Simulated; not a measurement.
# Zn4Ce2, PBE: a self-consistent calculation at fixed positions

Program: an electronic-structure code (development build), plane waves with its own PAW datasets. The cell matches entry 1524249 of the Crystallography Open Database, at 1.016 times its volume per atom.

## Input

Lengths are in Å, energies in eV and positions fractional. Keys for the starting density, mixing and convergence are left out.

```yaml
crystal:
  lattice:
    - [-2.33159634, 3.79569208, 3.77458256]
    - [2.33159634, -3.79569208, 3.77458256]
    - [2.33159634, 3.79569208, -3.77458256]
  atoms:
    - { symbol: Zn, position: [0.218, 0.16, 0.058] }
    - { symbol: Zn, position: [0.602, 0.16, 0.442] }
    - { symbol: Zn, position: [0.782, 0.84, 0.942] }
    - { symbol: Zn, position: [0.398, 0.84, 0.558] }
    - { symbol: Ce, position: [0.786, 0.536, 0.25] }
    - { symbol: Ce, position: [0.214, 0.464, 0.75] }
kpoints:
  mp_grid: { grid: [4, 5, 5], shift: [0.0, 0.0, 0.5] }
magnetization:
  spin_polarized: true
scf:
  occupations: { method: fermi_dirac }
hamiltonian:
  pseudopotentials: { kind: paw }
  xc: pbe
basis:
  ecutwfc: 420
```

## Result

- Free energy: -26429.1759 eV per cell, -4404.8627 eV per atom (its zero depends on the PAW datasets)
- Energy extrapolated to zero smearing: -26428.9357 eV per cell
- Valence electrons: 72
- k-points at the start of the run: 51
- Spin: collinear
- Total spin moment of the cell: about 1.7 μB

Electrons near each atom are the smooth valence density's integral over a sphere (radii in Å: Zn 1.40, Ce 1.40). The spheres may overlap, only waves up to 11 Å⁻¹ are summed, and the values aren't ionic charges. The spin moments are the program's own, from other spheres that don't overlap.

| Atom | Electrons | Spin moment, μB |
|---|---|---|
| Zn 1 | 11.30 | 0.00 |
| Zn 2 | 11.30 | 0.00 |
| Zn 3 | 11.30 | 0.00 |
| Zn 4 | 11.30 | 0.00 |
| Ce 5 | 9.31 | 0.75 |
| Ce 6 | 9.31 | 0.75 |

Long-wave Fourier components of the smooth valence density, as its integral over the cell times exp(-iG·r), in electrons:

| h k l | d, Å | Re | Im |
|---|---|---|---|
| 0 1 -1 | 5.353 | 8.96 | 0.00 |
| 1 0 0 | 5.353 | -8.96 | 0.00 |
| 0 1 0 | 3.967 | 7.73 | 0.00 |
| 1 0 -1 | 3.967 | 7.72 | 0.00 |
| 1 -1 1 | 3.796 | 15.7 | 0.00 |
| 1 1 -1 | 3.775 | -4.68 | 0.00 |
| 0 1 -2 | 2.743 | 20.2 | 0.00 |
| 1 0 1 | 2.743 | 20.2 | 0.00 |
| 1 -2 1 | 2.743 | 20.2 | 0.00 |
| 2 -1 0 | 2.743 | 20.2 | 0.00 |
| 0 2 -1 | 2.737 | 13.6 | 0.00 |
| 1 1 0 | 2.737 | -13.6 | 0.00 |
| 1 1 -2 | 2.737 | 13.6 | 0.00 |
| 2 0 -1 | 2.737 | -13.6 | 0.00 |

This state isn't known to be the ground state. An open f shell has many self-consistent states, and a run often ends in a higher one.
